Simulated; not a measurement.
# Sc2Zn2Si2, BLYP: a self-consistent calculation at fixed positions

Program: an electronic-structure code (development build), plane waves with its own PAW datasets. The cell is a known structure type with other elements put in, at an estimated volume, with no exact symmetry. It was generated, and needn't be a real material.

## Input

Lengths are in Å, energies in eV and positions fractional. Keys for the starting density, mixing and convergence are left out.

```yaml
crystal:
  lattice:
    - [2.20737893, 3.73656577, 0.04054613]
    - [-2.16836767, 3.71404345, 0.05955947]
    - [-0.03057543, 0.09294089, 6.94886265]
  atoms:
    - { symbol: Sc, position: [0.027576, 0.029084, 0.227738] }
    - { symbol: Sc, position: [0.970517, 0.024203, 0.785547] }
    - { symbol: Zn, position: [0.292758, 0.347747, 0.056238] }
    - { symbol: Zn, position: [0.635841, 0.61919, 0.588089] }
    - { symbol: Si, position: [0.264257, 0.398333, 0.520536] }
    - { symbol: Si, position: [0.686364, 0.62578, 0.98107] }
kpoints:
  mp_grid: { grid: [5, 5, 3], shift: [0.5, 0.0, 0.5] }
magnetization:
  spin_polarized: false
scf:
  occupations: { method: fermi_dirac }
  lower_state_search: "off"
hamiltonian:
  pseudopotentials: { kind: paw }
  xc: blyp
basis:
  ecutwfc: 420
```

## Result

- Free energy: -12220.4817 eV per cell, -2036.7469 eV per atom (its zero depends on the PAW datasets)
- Energy extrapolated to zero smearing: -12220.4271 eV per cell
- Valence electrons: 54
- k-points at the start of the run: 38
- Spin: not polarised

Electrons near each atom are the smooth valence density's integral over a sphere (radii in Å: Sc 1.40, Zn 1.40, Si 1.40). The spheres may overlap, only waves up to 11 Å⁻¹ are summed, and the values aren't ionic charges.

| Atom | Electrons |
|---|---|
| Sc 1 | 9.54 |
| Sc 2 | 9.63 |
| Zn 3 | 11.54 |
| Zn 4 | 11.52 |
| Si 5 | 3.28 |
| Si 6 | 3.45 |

Long-wave Fourier components of the smooth valence density, as its integral over the cell times exp(-iG·r), in electrons:

| h k l | d, Å | Re | Im |
|---|---|---|---|
| 0 0 1 | 6.947 | 4.49 | 2.63 |
| 1 0 0 | 3.790 | 5.24 | -2.07 |
| 0 1 0 | 3.755 | -0.37 | -3.61 |
| 1 1 0 | 3.724 | 6.51 | -4.67 |
| 0 0 2 | 3.473 | 0.93 | -13.1 |
| 1 0 1 | 3.336 | -4.11 | -13.3 |
| 0 1 1 | 3.333 | -2.59 | -12.5 |
| 1 1 1 | 3.320 | 2.06 | 13.2 |
| 1 0 -1 | 3.319 | 13.8 | -8.45 |
| 0 1 -1 | 3.275 | 9.22 | -8.59 |
| 1 1 -1 | 3.246 | -6.85 | 9.11 |
| 0 1 2 | 2.577 | -16.4 | 8.13 |
| 1 1 2 | 2.575 | -17.5 | 7.01 |
| 1 0 2 | 2.568 | -14.7 | 3.55 |

This state isn't known to be the ground state.
